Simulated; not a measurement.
# Cs2Hg2F6, r2SCAN: a self-consistent calculation at fixed positions

Program: an electronic-structure code (development build), plane waves with its own PAW datasets. The cell is strained, with displaced atoms. It was generated, and needn't be a real material.

## Input

Lengths are in Å, energies in eV and positions fractional. Keys for the starting density, mixing and convergence are left out.

```yaml
crystal:
  lattice:
    - [9.243854, -0.00485, 0.023649]
    - [-0.002425, 4.576316, 0.001896]
    - [0.011824, 0.001896, 4.555278]
  atoms:
    - { symbol: Cs, position: [0.993809, 0.00026, 0.965464] }
    - { symbol: Cs, position: [0.49815, 0.014962, 0.973597] }
    - { symbol: Hg, position: [0.245446, 0.478607, 0.492135] }
    - { symbol: Hg, position: [0.744176, 0.51753, 0.492416] }
    - { symbol: F, position: [0.004571, 0.515137, 0.486965] }
    - { symbol: F, position: [0.508293, 0.507431, 0.499407] }
    - { symbol: F, position: [0.253433, 0.030543, 0.518216] }
    - { symbol: F, position: [0.749411, 0.99578, 0.504099] }
    - { symbol: F, position: [0.239496, 0.504416, 0.997076] }
    - { symbol: F, position: [0.752062, 0.512689, 0.98758] }
kpoints:
  mp_grid: { grid: [2, 4, 4], shift: [0.5, 0.0, 0.0] }
magnetization:
  spin_polarized: false
scf:
  occupations: { method: fermi_dirac, width: 0.0443 }
  lower_state_search: "off"
hamiltonian:
  pseudopotentials: { kind: paw }
  xc: r2scan
basis:
  ecutwfc: 500
```

## Result

- Free energy: -43890.2713 eV per cell, -4389.0271 eV per atom (its zero depends on the PAW datasets)
- Energy extrapolated to zero smearing: -43890.2713 eV per cell
- Valence electrons: 100
- k-points at the start of the run: 16
- Spin: not polarised

Electrons near each atom are the smooth valence density's integral over a sphere (radii in Å: Cs 1.40, Hg 1.40, F 0.96). The spheres may overlap, only waves up to 11 Å⁻¹ are summed, and the values aren't ionic charges.

| Atom | Electrons |
|---|---|
| Cs 1 | 6.69 |
| Cs 2 | 6.68 |
| Hg 3 | 18.45 |
| Hg 4 | 18.41 |
| F 5 | 6.69 |
| F 6 | 6.70 |
| F 7 | 6.72 |
| F 8 | 6.70 |
| F 9 | 6.69 |
| F 10 | 6.69 |

Long-wave Fourier components of the smooth valence density, as the integral over the cell of the density times exp(-iG·r), in electrons:

| h k l | d, Å | Re | Im |
|---|---|---|---|
| 1 0 0 | 9.244 | 0.24 | 0.40 |
| 2 0 0 | 4.622 | -33.8 | -3.01 |
| 0 1 0 | 4.576 | -33.8 | -0.34 |
| 0 0 1 | 4.555 | -34.0 | 1.47 |
| 1 -1 0 | 4.103 | 4.87 | -0.60 |
| 1 1 0 | 4.099 | -5.86 | 0.74 |
| 1 0 1 | 4.094 | 0.86 | -0.32 |
| 1 0 -1 | 4.078 | 0.63 | 0.17 |
| 2 -1 0 | 3.254 | 21.6 | 2.67 |
| 2 0 1 | 3.253 | 21.6 | 2.92 |
| 2 1 0 | 3.250 | 21.9 | 4.92 |
| 2 0 -1 | 3.236 | 21.9 | 1.42 |
| 0 1 1 | 3.230 | 21.7 | 4.03 |
| 0 1 -1 | 3.227 | 21.4 | -2.57 |

This state isn't known to be the ground state.
